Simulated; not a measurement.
# Na4O8Ga4, a composed functional: a self-consistent calculation at fixed positions

Program: an electronic-structure code (development build), plane waves with its own PAW datasets. The cell matches entry 1535667 of the Crystallography Open Database, at 0.990 times its volume per atom.

## Input

Lengths are in Å, energies in eV and positions fractional. Keys for the starting density, mixing and convergence are left out.

```yaml
crystal:
  lattice:
    - [5.479756, 0.0, 0.0]
    - [0.0, 7.182088, 0.0]
    - [0.0, 0.0, 5.280419]
  atoms:
    - { symbol: Na, position: [0.5659, 0.8769, 0.0111] }
    - { symbol: Na, position: [0.4341, 0.1231, 0.5111] }
    - { symbol: Na, position: [0.9341, 0.3769, 0.5111] }
    - { symbol: Na, position: [0.0659, 0.6231, 0.0111] }
    - { symbol: O, position: [0.3847, 0.1649, 0.08] }
    - { symbol: O, position: [0.6153, 0.8351, 0.58] }
    - { symbol: O, position: [0.1153, 0.6649, 0.58] }
    - { symbol: O, position: [0.8847, 0.3351, 0.08] }
    - { symbol: O, position: [0.9636, 0.9136, 0.1584] }
    - { symbol: O, position: [0.0364, 0.0864, 0.6584] }
    - { symbol: O, position: [0.5364, 0.4136, 0.6584] }
    - { symbol: O, position: [0.4636, 0.5864, 0.1584] }
    - { symbol: Ga, position: [0.0633, 0.126, 0.0] }
    - { symbol: Ga, position: [0.9367, 0.874, 0.5] }
    - { symbol: Ga, position: [0.4367, 0.626, 0.5] }
    - { symbol: Ga, position: [0.5633, 0.374, 0.0] }
kpoints:
  mp_grid: { grid: [4, 3, 4], shift: [0.5, 0.0, 0.0] }
magnetization:
  spin_polarized: false
scf:
  occupations: { method: methfessel_paxton, width: 0.2602 }
  lower_state_search: "off"
hamiltonian:
  pseudopotentials: { kind: paw }
  xc: { exchange: r2scan, correlation: pbe }
basis:
  ecutwfc: 500
```

## Result

- Free energy: -25674.8497 eV per cell, -1604.6781 eV per atom (its zero depends on the PAW datasets)
- Energy extrapolated to zero smearing: -25674.8497 eV per cell
- Valence electrons: 136
- k-points at the start of the run: 12
- Spin: not polarised

Electrons near each atom are the smooth valence density's integral over a sphere (radii in Å: Na 1.40, O 0.95, Ga 1.40). The spheres may overlap, only waves up to 11 Å⁻¹ are summed, and the values aren't ionic charges.

| Atom | Electrons |
|---|---|
| Na 1 | 8.43 |
| Na 2 | 8.43 |
| Na 3 | 8.43 |
| Na 4 | 8.43 |
| O 5 | 5.81 |
| O 6 | 5.81 |
| O 7 | 5.81 |
| O 8 | 5.81 |
| O 9 | 5.81 |
| O 10 | 5.81 |
| O 11 | 5.81 |
| O 12 | 5.81 |
| Ga 13 | 13.48 |
| Ga 14 | 13.48 |
| Ga 15 | 13.48 |
| Ga 16 | 13.48 |

Long-wave Fourier components of the smooth valence density, as its integral over the cell times exp(-iG·r), in electrons:

| h k l | d, Å | Re | Im |
|---|---|---|---|
| 1 1 0 | 4.356 | 17.2 | 0.00 |
| 1 -1 0 | 4.356 | 17.2 | 0.00 |
| 0 1 1 | 4.254 | 1.88 | -18.8 |
| 0 1 -1 | 4.254 | -1.88 | -18.8 |
| 0 2 0 | 3.591 | -0.09 | 0.00 |
| 1 1 1 | 3.360 | 0.61 | -5.98 |
| 1 1 -1 | 3.360 | -0.61 | -5.98 |
| 1 -1 1 | 3.360 | 0.61 | -5.98 |
| 1 -1 -1 | 3.360 | -0.61 | -5.98 |
| 1 2 0 | 3.004 | -39.2 | 0.00 |
| 1 -2 0 | 3.004 | 39.2 | 0.00 |
| 2 0 0 | 2.740 | 59.0 | 0.00 |
| 0 0 2 | 2.640 | 60.7 | -33.1 |
| 1 2 1 | 2.611 | 15.7 | -36.3 |

This state isn't known to be the ground state.
